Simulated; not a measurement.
# Au3In3Sm3, PBE: a self-consistent calculation at fixed positions

Program: an electronic-structure code (development build), plane waves with its own PAW datasets. The cell is strained, with displaced atoms. It was generated, and needn't be a real material.

## Input

Lengths are in Å, energies in eV and positions fractional. Keys for the starting density, mixing and convergence are left out.

```yaml
crystal:
  lattice:
    - [3.948443, 6.770603, 0.044207]
    - [-3.955669, 6.774776, -0.018265]
    - [0.032734, 0.007848, 4.121906]
  atoms:
    - { symbol: Au, position: [0.296227, 0.335715, 0.002159] }
    - { symbol: Au, position: [0.655504, 0.671483, 0.990056] }
    - { symbol: In, position: [0.242005, 0.758873, 0.961599] }
    - { symbol: In, position: [0.755505, 0.994211, 0.024994] }
    - { symbol: In, position: [0.964989, 0.265258, 0.98064] }
    - { symbol: Sm, position: [0.604652, 0.399559, 0.484416] }
    - { symbol: Sm, position: [0.409092, 0.006183, 0.503289] }
    - { symbol: Sm, position: [0.99507, 0.600904, 0.513157] }
    - { symbol: Au, position: [0.009862, 0.995202, 0.478387] }
kpoints:
  mp_grid: { grid: [3, 3, 5], shift: [0.0, 0.0, 0.5] }
magnetization:
  spin_polarized: false
scf:
  occupations: { method: fermi_dirac }
  lower_state_search: "off"
hamiltonian:
  pseudopotentials: { kind: paw }
  xc: pbe
basis:
  ecutwfc: 420
```

## Result

- Free energy: -80967.7136 eV per cell, -8996.4126 eV per atom (its zero depends on the PAW datasets)
- Energy extrapolated to zero smearing: -80966.4657 eV per cell
- Valence electrons: 144
- k-points at the start of the run: 23
- Spin: not polarised

Electrons near each atom are the smooth valence density's integral over a sphere (radii in Å: Au 1.40, In 1.40, Sm 1.40). The spheres may overlap, only waves up to 11 Å⁻¹ are summed, and the values aren't ionic charges.

| Atom | Electrons |
|---|---|
| Au 1 | 17.86 |
| Au 2 | 17.89 |
| In 3 | 11.52 |
| In 4 | 11.51 |
| In 5 | 11.54 |
| Sm 6 | 13.66 |
| Sm 7 | 13.67 |
| Sm 8 | 13.68 |
| Au 9 | 17.98 |

Long-wave Fourier components of the smooth valence density, as its integral over the cell times exp(-iG·r), in electrons:

| h k l | d, Å | Re | Im |
|---|---|---|---|
| 0 1 0 | 6.830 | 2.75 | 0.85 |
| 1 0 0 | 6.823 | 6.05 | 0.64 |
| 1 1 0 | 6.773 | 0.97 | -2.60 |
| 0 0 1 | 4.122 | 9.46 | 0.75 |
| 1 -1 0 | 3.952 | 16.3 | -2.57 |
| 1 2 0 | 3.922 | 18.4 | -0.24 |
| 2 1 0 | 3.919 | 22.8 | 11.1 |
| 1 0 1 | 3.553 | -6.21 | 0.40 |
| 0 1 -1 | 3.547 | -9.28 | 3.50 |
| 1 1 1 | 3.527 | -9.28 | -3.55 |
| 1 1 -1 | 3.515 | -14.9 | -0.12 |
| 0 1 1 | 3.510 | -15.0 | -2.75 |
| 1 0 -1 | 3.504 | -11.9 | -0.18 |
| 0 2 0 | 3.415 | 6.84 | 3.76 |

This state isn't known to be the ground state.
